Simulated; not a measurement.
# Li3GdBi2, a composed functional: a self-consistent calculation at fixed positions

Program: an electronic-structure code (development build), plane waves with its own PAW datasets. The cell is strained, with displaced atoms. It was generated, and needn't be a real material.

## Input

Lengths are in Å, energies in eV and positions fractional. Keys for the starting density, mixing and convergence are left out.

```yaml
crystal:
  lattice:
    - [4.570844, 0.04694, 0.023176]
    - [-2.244771, 4.087311, 0.045924]
    - [0.036769, 0.105361, 7.527088]
  atoms:
    - { symbol: Li, position: [0.376116, 0.628309, 0.661035] }
    - { symbol: Li, position: [0.611402, 0.292883, 0.353316] }
    - { symbol: Li, position: [0.945556, 0.014956, 0.509529] }
    - { symbol: Gd, position: [0.016204, 0.992399, 0.011338], spin: 7.0 }
    - { symbol: Bi, position: [0.272425, 0.683239, 0.222586] }
    - { symbol: Bi, position: [0.647935, 0.340817, 0.77706] }
kpoints:
  mp_grid: { grid: [3, 3, 1], shift: [0, 0, 0] }
magnetization:
  spin_polarized: true
scf:
  occupations: { method: fermi_dirac, width: 0.0366 }
hamiltonian:
  pseudopotentials: { kind: paw }
  xc:
    exchange: pbe
    correlation: pbe
    exx: { coeff: 0.3, omega: 0.227 }
basis:
  ecutwfc: 420
```

## Result

The hybrid ran on the mesh above. Its free energy and density were then corrected to a 5×5×3 mesh, by adding the change that a PBE run showed between the two meshes.

- Free energy: -34755.6289 eV per cell, -5792.6048 eV per atom (its zero depends on the PAW datasets)
- Valence electrons: 57
- k-points at the start of the run: 5
- Spin: collinear
- Total spin moment of the cell: about 7.0 μB

Electrons near each atom are the smooth valence density's integral over a sphere (radii in Å: Li 1.40, Gd 1.40, Bi 1.40). The spheres may overlap, only waves up to 11 Å⁻¹ are summed, and the values aren't ionic charges. The spin moments are the program's own, from other spheres that don't overlap.

| Atom | Electrons | Spin moment, μB |
|---|---|---|
| Li 1 | 2.82 | -0.01 |
| Li 2 | 2.67 | -0.01 |
| Li 3 | 2.44 | 0.00 |
| Gd 4 | 15.64 | 7.03 |
| Bi 5 | 13.11 | -0.03 |
| Bi 6 | 13.07 | -0.01 |

Long-wave Fourier components of the smooth valence density, as its integral over the cell times exp(-iG·r), in electrons:

| h k l | d, Å | Re | Im |
|---|---|---|---|
| 0 0 1 | 7.525 | 14.9 | -0.82 |
| 0 1 0 | 4.109 | 2.91 | 0.65 |
| 1 0 0 | 4.028 | 3.79 | -2.68 |
| 1 -1 0 | 3.961 | 1.17 | -4.99 |
| 0 0 2 | 3.762 | -5.99 | -1.89 |
| 0 1 1 | 3.649 | 23.4 | -1.46 |
| 1 0 1 | 3.584 | -4.21 | -7.24 |
| 0 1 -1 | 3.565 | -4.23 | 4.02 |
| 1 0 -1 | 3.519 | 24.6 | 2.70 |
| 1 -1 -1 | 3.512 | -1.77 | -7.65 |
| 1 -1 1 | 3.497 | 18.3 | 1.34 |
| 0 1 2 | 2.814 | 25.8 | -1.55 |
| 1 0 2 | 2.780 | 10.4 | -1.75 |
| 0 1 -2 | 2.737 | 11.0 | 0.94 |

This state isn't known to be the ground state.
